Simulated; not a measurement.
# ReTl2Cl6, r2SCAN: a self-consistent calculation at fixed positions

Program: an electronic-structure code (development build), plane waves with its own PAW datasets. The cell is a known structure type with other elements put in, at an estimated volume. It was generated, and needn't be a real material.

## Input

Lengths are in Å, energies in eV and positions fractional. Keys for the starting density, mixing and convergence are left out.

```yaml
crystal:
  lattice:
    - [6.729019, 0.0, 0.0]
    - [-3.364509, 5.827507, 0.0]
    - [-3.364509, 1.942502, 5.709117]
  atoms:
    - { symbol: Re, position: [0.5, 0.5, 0.5001] }
    - { symbol: Tl, position: [0.7657, 0.2343, 0.297] }
    - { symbol: Tl, position: [0.2343, 0.7657, 0.703] }
    - { symbol: Cl, position: [0.37217, 0.26833, 0.25641] }
    - { symbol: Cl, position: [0.73167, 0.84743, 0.25641] }
    - { symbol: Cl, position: [0.15257, 0.62783, 0.25641] }
    - { symbol: Cl, position: [0.62783, 0.73167, 0.74359] }
    - { symbol: Cl, position: [0.26833, 0.15257, 0.74359] }
    - { symbol: Cl, position: [0.84743, 0.37217, 0.74359] }
kpoints:
  mp_grid: { grid: [3, 3, 3], shift: [0.0, 0.0, 0.0] }
magnetization:
  spin_polarized: false
scf:
  occupations: { method: fermi_dirac }
  lower_state_search: "off"
hamiltonian:
  pseudopotentials: { kind: paw }
  xc: r2scan
basis:
  ecutwfc: 500
```

## Result

- Free energy: -40305.9657 eV per cell, -4478.4406 eV per atom (its zero depends on the PAW datasets)
- Energy extrapolated to zero smearing: -40305.8636 eV per cell
- Valence electrons: 83
- k-points at the start of the run: 14
- Spin: not polarised

Electrons near each atom are the smooth valence density's integral over a sphere (radii in Å: Re 1.40, Tl 1.40, Cl 1.28). The spheres may overlap, only waves up to 11 Å⁻¹ are summed, and the values aren't ionic charges.

| Atom | Electrons |
|---|---|
| Re 1 | 13.53 |
| Tl 2 | 11.24 |
| Tl 3 | 11.24 |
| Cl 4 | 6.26 |
| Cl 5 | 6.26 |
| Cl 6 | 6.26 |
| Cl 7 | 6.26 |
| Cl 8 | 6.26 |
| Cl 9 | 6.26 |

Long-wave Fourier components of the smooth valence density, as its integral over the cell times exp(-iG·r), in electrons:

| h k l | d, Å | Re | Im |
|---|---|---|---|
| 0 0 1 | 5.709 | -19.9 | 0.01 |
| 0 1 0 | 5.517 | -12.8 | 0.00 |
| 1 0 0 | 5.517 | -12.8 | 0.00 |
| 1 -1 -1 | 5.517 | -12.8 | -0.01 |
| 0 1 1 | 4.818 | -1.81 | -0.01 |
| 1 0 -1 | 4.818 | -1.81 | 0.01 |
| 1 -1 0 | 4.818 | -1.81 | 0.00 |
| 0 1 -1 | 3.450 | 19.4 | 0.01 |
| 1 0 1 | 3.450 | 19.4 | -0.01 |
| 1 -1 -2 | 3.450 | 19.4 | 0.01 |
| 1 1 0 | 3.365 | 13.8 | 0.00 |
| 1 -2 -1 | 3.365 | 13.8 | 0.01 |
| 2 -1 -1 | 3.365 | 13.8 | 0.01 |
| 0 1 2 | 2.953 | -0.21 | 0.01 |

This state isn't known to be the ground state.
